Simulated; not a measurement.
# BaCo2P2S8, PBE: a self-consistent calculation at fixed positions

Program: an electronic-structure code (development build), plane waves with its own PAW datasets. The cell is a known structure type with other elements put in, at an estimated volume. It was generated, and needn't be a real material.

## Input

Lengths are in Å, energies in eV and positions fractional. Keys for the starting density, mixing and convergence are left out.

```yaml
crystal:
  lattice:
    - [5.744418, 0.0, 0.0]
    - [-2.872209, 4.974812, 0.0]
    - [-2.872209, 1.658267, 9.155446]
  atoms:
    - { symbol: Ba, position: [0.0, 0.0, 0.0] }
    - { symbol: Co, position: [0.17021, 0.82979, 0.51063] }
    - { symbol: Co, position: [0.82979, 0.17021, 0.48937] }
    - { symbol: P, position: [0.57459, 0.42541, 0.72387] }
    - { symbol: P, position: [0.42541, 0.57459, 0.27613] }
    - { symbol: S, position: [0.63963, 0.36037, 0.91899] }
    - { symbol: S, position: [0.36037, 0.63963, 0.08101] }
    - { symbol: S, position: [0.56509, 0.15041, 0.65877] }
    - { symbol: S, position: [0.84959, 0.75591, 0.65877] }
    - { symbol: S, position: [0.24409, 0.43491, 0.65877] }
    - { symbol: S, position: [0.43491, 0.84959, 0.34123] }
    - { symbol: S, position: [0.15041, 0.24409, 0.34123] }
    - { symbol: S, position: [0.75591, 0.56509, 0.34123] }
kpoints:
  mp_grid: { grid: [4, 4, 2], shift: [0.5, 0.5, 0.0] }
magnetization:
  spin_polarized: false
scf:
  occupations: { method: fermi_dirac, width: 0.0211 }
  lower_state_search: "off"
hamiltonian:
  pseudopotentials: { kind: paw }
  xc: pbe
basis:
  ecutwfc: 420
```

## Result

- Free energy: -24928.4817 eV per cell, -1917.5755 eV per atom (its zero depends on the PAW datasets)
- Energy extrapolated to zero smearing: -24928.4766 eV per cell
- Valence electrons: 102
- k-points at the start of the run: 16
- Spin: not polarised

Electrons near each atom are the smooth valence density's integral over a sphere (radii in Å: Ba 1.40, Co 1.39, P 1.39, S 1.32). The spheres may overlap, only waves up to 11 Å⁻¹ are summed, and the values aren't ionic charges.

| Atom | Electrons |
|---|---|
| Ba 1 | 7.26 |
| Co 2 | 16.37 |
| Co 3 | 16.37 |
| P 4 | 7.31 |
| P 5 | 7.31 |
| S 6 | 5.81 |
| S 7 | 5.81 |
| S 8 | 5.76 |
| S 9 | 5.76 |
| S 10 | 5.76 |
| S 11 | 5.76 |
| S 12 | 5.76 |
| S 13 | 5.76 |

Long-wave Fourier components of the smooth valence density, as its integral over the cell times exp(-iG·r), in electrons:

| h k l | d, Å | Re | Im |
|---|---|---|---|
| 0 0 1 | 9.155 | -33.7 | 0.00 |
| 0 1 0 | 4.895 | 6.37 | 0.00 |
| 1 0 0 | 4.895 | 6.37 | 0.00 |
| 1 -1 -1 | 4.895 | 6.37 | 0.00 |
| 1 0 -1 | 4.677 | -4.89 | 0.00 |
| 1 -1 0 | 4.677 | -4.89 | 0.00 |
| 0 1 1 | 4.677 | -4.90 | 0.00 |
| 0 0 2 | 4.578 | 23.0 | 0.00 |
| 0 1 -1 | 4.029 | -15.7 | 0.00 |
| 1 0 1 | 4.029 | -15.7 | 0.00 |
| 1 -1 -2 | 4.029 | -15.7 | 0.00 |
| 1 0 -2 | 3.687 | 26.1 | 0.00 |
| 1 -1 1 | 3.687 | 26.1 | 0.00 |
| 0 1 2 | 3.687 | 26.1 | 0.00 |

This state isn't known to be the ground state.
